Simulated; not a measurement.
# K4Cu4O4, a composed functional: a self-consistent calculation at fixed positions

Program: an electronic-structure code (development build), plane waves with its own PAW datasets. The cell is a slab in vacuum. It was generated, and needn't be a real material.

## Input

Lengths are in Å, energies in eV and positions fractional. Keys for the starting density, mixing and convergence are left out.

```yaml
crystal:
  lattice:
    - [7.327798, 0.0, 0.0]
    - [-2.119795, 5.05002, 0.0]
    - [0.0, 0.0, 14.441145]
  atoms:
    - { symbol: K, position: [0.185917, 0.667856, 0.378828], spin: 0.0 }
    - { symbol: K, position: [0.814387, 0.989143, 0.368872], spin: 0.0 }
    - { symbol: K, position: [0.794364, 0.480212, 0.204679], spin: 0.0 }
    - { symbol: K, position: [0.181379, 0.185545, 0.201035], spin: 0.0 }
    - { symbol: Cu, position: [0.49605, 0.34208, 0.3801], spin: 1.0 }
    - { symbol: Cu, position: [0.820382, 0.957548, 0.076773], spin: 1.0 }
    - { symbol: Cu, position: [0.49519, 0.824832, 0.211197], spin: 1.0 }
    - { symbol: Cu, position: [0.203502, 0.693745, 0.07312], spin: 1.0 }
    - { symbol: O, position: [0.145217, 0.149943, 0.389955], spin: 0.0 }
    - { symbol: O, position: [0.824293, 0.471217, 0.388128], spin: 0.0 }
    - { symbol: O, position: [0.793105, 0.937544, 0.212802], spin: 0.0 }
    - { symbol: O, position: [0.1865, 0.637315, 0.212249], spin: 0.0 }
kpoints:
  mp_grid: { grid: [3, 4, 1], shift: [0.5, 0.5, 0.0] }
magnetization:
  spin_polarized: true
scf:
  occupations: { method: methfessel_paxton, width: 0.0709 }
hamiltonian:
  pseudopotentials: { kind: paw }
  xc:
    exchange: { pbe: { weight: 1.0, kappa: 1.063, mu: 0.12 } }
    correlation: { pbe: { weight: 1.0, beta: 0.0561 } }
basis:
  ecutwfc: 420
```

## Result

- Free energy: -34628.4963 eV per cell, -2885.7080 eV per atom (its zero depends on the PAW datasets)
- Energy extrapolated to zero smearing: -34628.4948 eV per cell
- Valence electrons: 136
- k-points at the start of the run: 6
- Spin: collinear
- Total spin moment of the cell: about 1.6 μB

Electrons near each atom are the smooth valence density's integral over a sphere (radii in Å: K 1.40, Cu 1.40, O 0.95). The spheres may overlap, only waves up to 11 Å⁻¹ are summed, and the values aren't ionic charges. The spin moments are the program's own, from other spheres that don't overlap.

| Atom | Electrons | Spin moment, μB |
|---|---|---|
| K 1 | 7.93 | 0.00 |
| K 2 | 8.03 | 0.00 |
| K 3 | 7.91 | 0.00 |
| K 4 | 7.91 | 0.00 |
| Cu 5 | 18.02 | 0.12 |
| Cu 6 | 18.20 | 0.08 |
| Cu 7 | 18.34 | 0.01 |
| Cu 8 | 18.14 | 0.09 |
| O 9 | 5.39 | 0.36 |
| O 10 | 5.39 | 0.36 |
| O 11 | 5.55 | 0.08 |
| O 12 | 5.51 | 0.09 |

Long-wave Fourier components of the smooth valence density, as its integral over the cell times exp(-iG·r), in electrons:

| h k l | d, Å | Re | Im |
|---|---|---|---|
| 0 0 1 | 14.441 | 10.6 | -96.3 |
| 0 0 2 | 7.221 | -15.3 | -6.29 |
| 1 0 0 | 6.757 | -1.19 | -0.69 |
| 1 0 1 | 6.120 | 13.8 | 5.53 |
| 1 0 -1 | 6.120 | 12.8 | -7.44 |
| 1 -1 0 | 5.101 | -3.53 | 17.4 |
| 0 1 0 | 5.050 | 7.58 | 21.4 |
| 1 0 2 | 4.934 | 14.2 | -14.1 |
| 1 0 -2 | 4.934 | 15.5 | 9.74 |
| 0 0 3 | 4.814 | 2.36 | -35.9 |
| 1 -1 1 | 4.810 | 1.14 | 26.8 |
| 1 -1 -1 | 4.810 | -25.9 | 21.7 |
| 0 1 1 | 4.767 | 30.7 | 26.2 |
| 0 1 -1 | 4.767 | 2.16 | 35.9 |

This state isn't known to be the ground state.
